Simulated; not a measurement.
# Mg2C2Ni6, r2SCAN +U: a self-consistent calculation at fixed positions

Program: an electronic-structure code (development build), plane waves with its own PAW datasets. The cell is disordered. It was generated, and needn't be a real material.

## Input

Lengths are in Å, energies in eV and positions fractional. Keys for the starting density, mixing and convergence are left out.

```yaml
crystal:
  lattice:
    - [4.6732, -1.34437, 0.264606]
    - [0.603494, 5.67519, 0.493499]
    - [-0.709839, -0.456633, 4.427796]
  atoms:
    - { symbol: Mg, position: [0.886503, 0.589081, 0.651253] }
    - { symbol: Mg, position: [0.483366, 0.340511, 0.898795] }
    - { symbol: C, position: [0.961486, 0.380852, 0.047552] }
    - { symbol: C, position: [0.695637, 0.039221, 0.83461] }
    - { symbol: Ni, position: [0.728411, 0.768242, 0.192907] }
    - { symbol: Ni, position: [0.360929, 0.467154, 0.390915] }
    - { symbol: Ni, position: [0.383105, 0.744431, 0.794285] }
    - { symbol: Ni, position: [0.826162, 0.167243, 0.395454] }
    - { symbol: Ni, position: [0.277909, 0.052809, 0.48344] }
    - { symbol: Ni, position: [0.100922, 0.009588, 0.974875] }
kpoints:
  mp_grid: { grid: [4, 3, 4], shift: [0.5, 0.5, 0.5] }
magnetization:
  spin_polarized: false
scf:
  occupations: { method: cold, width: 0.1974 }
  lower_state_search: "off"
hamiltonian:
  pseudopotentials: { kind: paw }
  xc: r2scan
  hubbard:
    projectors: all-electron-ortho-atomic
    sites: [{ species: Ni, l: d, u_eff: 3.25 }]
basis:
  ecutwfc: 500
```

## Result

- Free energy: -39410.6848 eV per cell, -3941.0685 eV per atom (its zero depends on the PAW datasets)
- Energy extrapolated to zero smearing: -39410.6975 eV per cell
- Valence electrons: 136
- k-points at the start of the run: 24
- Spin: not polarised

Electrons near each atom are the smooth valence density's integral over a sphere (radii in Å: Mg 1.40, C 1.06, Ni 1.38). The spheres may overlap, only waves up to 11 Å⁻¹ are summed, and the values aren't ionic charges.

| Atom | Electrons |
|---|---|
| Mg 1 | 9.22 |
| Mg 2 | 9.47 |
| C 3 | 3.36 |
| C 4 | 3.45 |
| Ni 5 | 17.68 |
| Ni 6 | 17.70 |
| Ni 7 | 17.91 |
| Ni 8 | 17.71 |
| Ni 9 | 17.69 |
| Ni 10 | 17.87 |

Eigenvalues of the Hubbard occupation matrices (for one spin):

- Ni 5 3d: 0.84 0.89 0.91 0.95 0.96
- Ni 6 3d: 0.82 0.90 0.93 0.94 0.95
- Ni 7 3d: 0.81 0.88 0.94 0.94 0.95
- Ni 8 3d: 0.73 0.92 0.92 0.95 0.95
- Ni 9 3d: 0.81 0.87 0.94 0.94 0.95
- Ni 10 3d: 0.78 0.86 0.93 0.94 0.97

Long-wave Fourier components of the smooth valence density, as its integral over the cell times exp(-iG·r), in electrons:

| h k l | d, Å | Re | Im |
|---|---|---|---|
| 0 1 0 | 5.642 | 14.0 | 2.94 |
| 1 0 0 | 4.787 | -6.87 | -9.80 |
| 0 0 1 | 4.492 | -8.57 | -4.93 |
| 1 -1 0 | 4.002 | 22.4 | 4.34 |
| 0 1 -1 | 3.593 | 16.3 | 17.4 |
| 0 1 1 | 3.440 | -3.53 | 14.3 |
| 1 0 -1 | 3.408 | -13.0 | 10.8 |
| 1 1 0 | 3.377 | 15.2 | -13.3 |
| 1 0 1 | 3.158 | 22.3 | -0.94 |
| 1 -1 -1 | 3.037 | -1.65 | 17.2 |
| 1 -1 1 | 2.942 | 23.7 | -25.0 |
| 0 2 0 | 2.821 | 4.99 | -12.6 |
| 1 1 -1 | 2.810 | -7.45 | -12.0 |
| 1 -2 0 | 2.635 | 7.23 | -15.7 |

This state isn't known to be the ground state.
